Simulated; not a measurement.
# O4Ag2K2Na4, r2SCAN: a self-consistent calculation at fixed positions

Program: an electronic-structure code (development build), plane waves with its own PAW datasets. The cell is a known structure type with other elements put in, at an estimated volume, with no exact symmetry. It was generated, and needn't be a real material.

## Input

Lengths are in Å, energies in eV and positions fractional. Keys for the starting density, mixing and convergence are left out.

```yaml
crystal:
  lattice:
    - [10.12739605, 0.04250388, -0.02478519]
    - [0.0226775, 5.42056884, 0.02322617]
    - [-0.00966653, 0.01697822, 3.96582591]
  atoms:
    - { symbol: O, position: [0.138945, 0.750443, 0.02933] }
    - { symbol: O, position: [0.85271, 0.231243, 0.002983] }
    - { symbol: O, position: [0.649617, 0.748227, 0.462347] }
    - { symbol: O, position: [0.356208, 0.283299, 0.48714] }
    - { symbol: Ag, position: [0.000608, 0.99103, 0.967195] }
    - { symbol: Ag, position: [0.498361, 0.488065, 0.506062] }
    - { symbol: K, position: [0.999634, 0.515873, 0.488286] }
    - { symbol: K, position: [0.48885, 0.989903, 0.979797] }
    - { symbol: Na, position: [0.276061, 0.396288, 0.983868] }
    - { symbol: Na, position: [0.742843, 0.60719, 0.985227] }
    - { symbol: Na, position: [0.756687, 0.102596, 0.474974] }
    - { symbol: Na, position: [0.246841, 0.887305, 0.476463] }
kpoints:
  mp_grid: { grid: [2, 4, 5], shift: [0.5, 0.5, 0.0] }
magnetization:
  spin_polarized: false
scf:
  occupations: { method: fermi_dirac, width: 0.0503 }
  lower_state_search: "off"
hamiltonian:
  pseudopotentials: { kind: paw }
  xc: r2scan
basis:
  ecutwfc: 500
```

## Result

- Free energy: -26523.8244 eV per cell, -2210.3187 eV per atom (its zero depends on the PAW datasets)
- Energy extrapolated to zero smearing: -26523.8244 eV per cell
- Valence electrons: 116
- k-points at the start of the run: 20
- Spin: not polarised

Electrons near each atom are the smooth valence density's integral over a sphere (radii in Å: O 0.95, Ag 1.40, K 1.40, Na 1.40). The spheres may overlap, only waves up to 11 Å⁻¹ are summed, and the values aren't ionic charges.

| Atom | Electrons |
|---|---|
| O 1 | 5.66 |
| O 2 | 5.63 |
| O 3 | 5.60 |
| O 4 | 5.73 |
| Ag 5 | 18.46 |
| Ag 6 | 18.53 |
| K 7 | 7.88 |
| K 8 | 7.87 |
| Na 9 | 8.47 |
| Na 10 | 8.41 |
| Na 11 | 8.45 |
| Na 12 | 8.36 |

Long-wave Fourier components of the smooth valence density, as its integral over the cell times exp(-iG·r), in electrons:

| h k l | d, Å | Re | Im |
|---|---|---|---|
| 1 0 0 | 10.127 | -0.98 | -0.33 |
| 0 1 0 | 5.420 | -0.68 | 1.58 |
| 2 0 0 | 5.064 | 9.98 | 3.31 |
| 1 1 0 | 4.796 | 21.2 | 4.44 |
| 1 -1 0 | 4.762 | 20.8 | -1.74 |
| 0 0 1 | 3.966 | -0.17 | 0.40 |
| 2 1 0 | 3.716 | 22.3 | -0.98 |
| 1 0 -1 | 3.699 | 26.9 | -1.31 |
| 1 0 1 | 3.687 | 27.2 | 1.27 |
| 2 -1 0 | 3.685 | -22.4 | -1.22 |
| 3 0 0 | 3.376 | 3.34 | -3.65 |
| 0 1 1 | 3.214 | 18.3 | 1.93 |
| 0 1 -1 | 3.188 | 15.2 | 0.61 |
| 2 0 -1 | 3.130 | 1.93 | -3.46 |

This state isn't known to be the ground state.
